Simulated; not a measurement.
# P7Si4, a composed functional: a self-consistent calculation at fixed positions

Program: an electronic-structure code (development build), plane waves with its own PAW datasets. The cell is a crystal's, with a point defect. It was generated, and needn't be a real material.

## Input

Lengths are in Å, energies in eV and positions fractional. Keys for the starting density, mixing and convergence are left out.

```yaml
crystal:
  lattice:
    - [5.513803, 0.031216, 0.02196]
    - [0.031216, 5.673649, 0.017799]
    - [0.02196, 0.017799, 5.576384]
  atoms:
    - { symbol: P, position: [0.403383, 0.371893, 0.398652] }
    - { symbol: P, position: [0.100531, 0.61829, 0.881373] }
    - { symbol: P, position: [0.901433, 0.091118, 0.61054] }
    - { symbol: P, position: [0.59425, 0.881362, 0.079741] }
    - { symbol: P, position: [0.929667, 0.413511, 0.098418] }
    - { symbol: P, position: [0.122385, 0.92043, 0.392411] }
    - { symbol: P, position: [0.381285, 0.11277, 0.871194] }
    - { symbol: Si, position: [0.997448, 0.006646, 0.980167] }
    - { symbol: Si, position: [0.500865, 0.023837, 0.499573] }
    - { symbol: Si, position: [0.474875, 0.498352, 0.0044] }
    - { symbol: Si, position: [0.991091, 0.48131, 0.515434] }
kpoints:
  mp_grid: { grid: [3, 3, 3], shift: [0.0, 0.5, 0.5] }
magnetization:
  spin_polarized: false
scf:
  occupations: { method: fermi_dirac }
  lower_state_search: "off"
hamiltonian:
  pseudopotentials: { kind: paw }
  xc: { exchange: r2scan, correlation: pbesol }
basis:
  ecutwfc: 500
```

## Result

- Free energy: -7894.6923 eV per cell, -717.6993 eV per atom (its zero depends on the PAW datasets)
- Energy extrapolated to zero smearing: -7894.6313 eV per cell
- Valence electrons: 51
- k-points at the start of the run: 14
- Spin: not polarised

Electrons near each atom are the smooth valence density's integral over a sphere (radii in Å: P 1.39, Si 1.40). The spheres may overlap, only waves up to 11 Å⁻¹ are summed, and the values aren't ionic charges.

| Atom | Electrons |
|---|---|
| P 1 | 4.81 |
| P 2 | 5.36 |
| P 3 | 5.33 |
| P 4 | 4.93 |
| P 5 | 5.13 |
| P 6 | 5.11 |
| P 7 | 5.15 |
| Si 8 | 3.95 |
| Si 9 | 3.97 |
| Si 10 | 3.60 |
| Si 11 | 3.51 |

Long-wave Fourier components of the smooth valence density, as its integral over the cell times exp(-iG·r), in electrons:

| h k l | d, Å | Re | Im |
|---|---|---|---|
| 0 1 0 | 5.673 | 3.42 | -3.16 |
| 0 0 1 | 5.576 | 2.79 | -0.43 |
| 1 0 0 | 5.513 | 3.17 | -3.81 |
| 0 1 1 | 3.989 | -1.60 | 4.58 |
| 1 1 0 | 3.976 | -1.64 | 2.28 |
| 0 1 -1 | 3.965 | -3.07 | 0.97 |
| 1 0 1 | 3.936 | -0.37 | 2.78 |
| 1 -1 0 | 3.932 | -1.81 | -0.55 |
| 1 0 -1 | 3.905 | -1.72 | -0.68 |
| 1 1 1 | 3.253 | -4.64 | -1.60 |
| 1 1 -1 | 3.222 | -1.24 | -1.19 |
| 1 -1 1 | 3.215 | -1.49 | -0.12 |
| 1 -1 -1 | 3.212 | -1.47 | 2.41 |
| 0 2 0 | 2.837 | 6.28 | 1.13 |

This state isn't known to be the ground state.
